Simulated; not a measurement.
# AgNiO3, B3LYP: a self-consistent calculation at fixed positions

Program: an electronic-structure code (development build), plane waves with its own PAW datasets. The cell is a known structure type with other elements put in, at an estimated volume. It was generated, and needn't be a real material.

## Input

Lengths are in Å, energies in eV and positions fractional. Keys for the starting density, mixing and convergence are left out.

```yaml
crystal:
  lattice:
    - [3.56164241, 0.0, 0.0]
    - [0.0, 3.56164241, 0.0]
    - [0.0, 0.0, 3.56164241]
  atoms:
    - { symbol: Ag, position: [0.5, 0.5, 0.5] }
    - { symbol: Ni, position: [0.0, 0.0, 0.0], spin: 2.0 }
    - { symbol: O, position: [0.5, 0.0, 0.0] }
    - { symbol: O, position: [0.0, 0.5, 0.0] }
    - { symbol: O, position: [0.0, 0.0, 0.5] }
kpoints:
  mp_grid: { grid: [5, 5, 5], shift: [0, 0, 0] }
magnetization:
  spin_polarized: true
scf:
  occupations: { method: fermi_dirac, width: 0.0173 }
hamiltonian:
  pseudopotentials: { kind: paw }
  xc: b3lyp
basis:
  ecutwfc: 420
```

## Result

- Free energy: -15148.9709 eV per cell, -3029.7942 eV per atom (its zero depends on the PAW datasets)
- Energy extrapolated to zero smearing: -15148.9706 eV per cell
- Valence electrons: 55
- k-points at the start of the run: 10
- Spin: collinear
- Total spin moment of the cell: about -1.0 μB

Electrons near each atom are the smooth valence density's integral over a sphere (radii in Å: Ag 1.40, Ni 1.38, O 0.95). The spheres may overlap, only waves up to 11 Å⁻¹ are summed, and the values aren't ionic charges. The spin moments are the program's own, from other spheres that don't overlap.

| Atom | Electrons | Spin moment, μB |
|---|---|---|
| Ag 1 | 17.96 | -0.32 |
| Ni 2 | 20.15 | 0.69 |
| O 3 | 5.72 | -0.43 |
| O 4 | 5.72 | -0.45 |
| O 5 | 5.72 | -0.43 |

Long-wave Fourier components of the smooth valence density, as its integral over the cell times exp(-iG·r), in electrons:

| h k l | d, Å | Re | Im |
|---|---|---|---|
| 0 0 1 | 3.562 | 5.10 | 0.00 |
| 0 1 0 | 3.562 | 5.20 | 0.00 |
| 1 0 0 | 3.562 | 5.10 | 0.00 |
| 0 1 1 | 2.518 | 19.2 | 0.00 |
| 0 1 -1 | 2.518 | 19.2 | 0.00 |
| 1 0 1 | 2.518 | 19.3 | 0.00 |
| 1 0 -1 | 2.518 | 19.3 | 0.00 |
| 1 1 0 | 2.518 | 19.2 | 0.00 |
| 1 -1 0 | 2.518 | 19.2 | 0.00 |
| 1 1 1 | 2.056 | -7.53 | 0.00 |
| 1 1 -1 | 2.056 | -7.53 | 0.00 |
| 1 -1 1 | 2.056 | -7.53 | 0.00 |
| 1 -1 -1 | 2.056 | -7.53 | 0.00 |
| 0 0 2 | 1.781 | 24.0 | 0.00 |

This state isn't known to be the ground state.
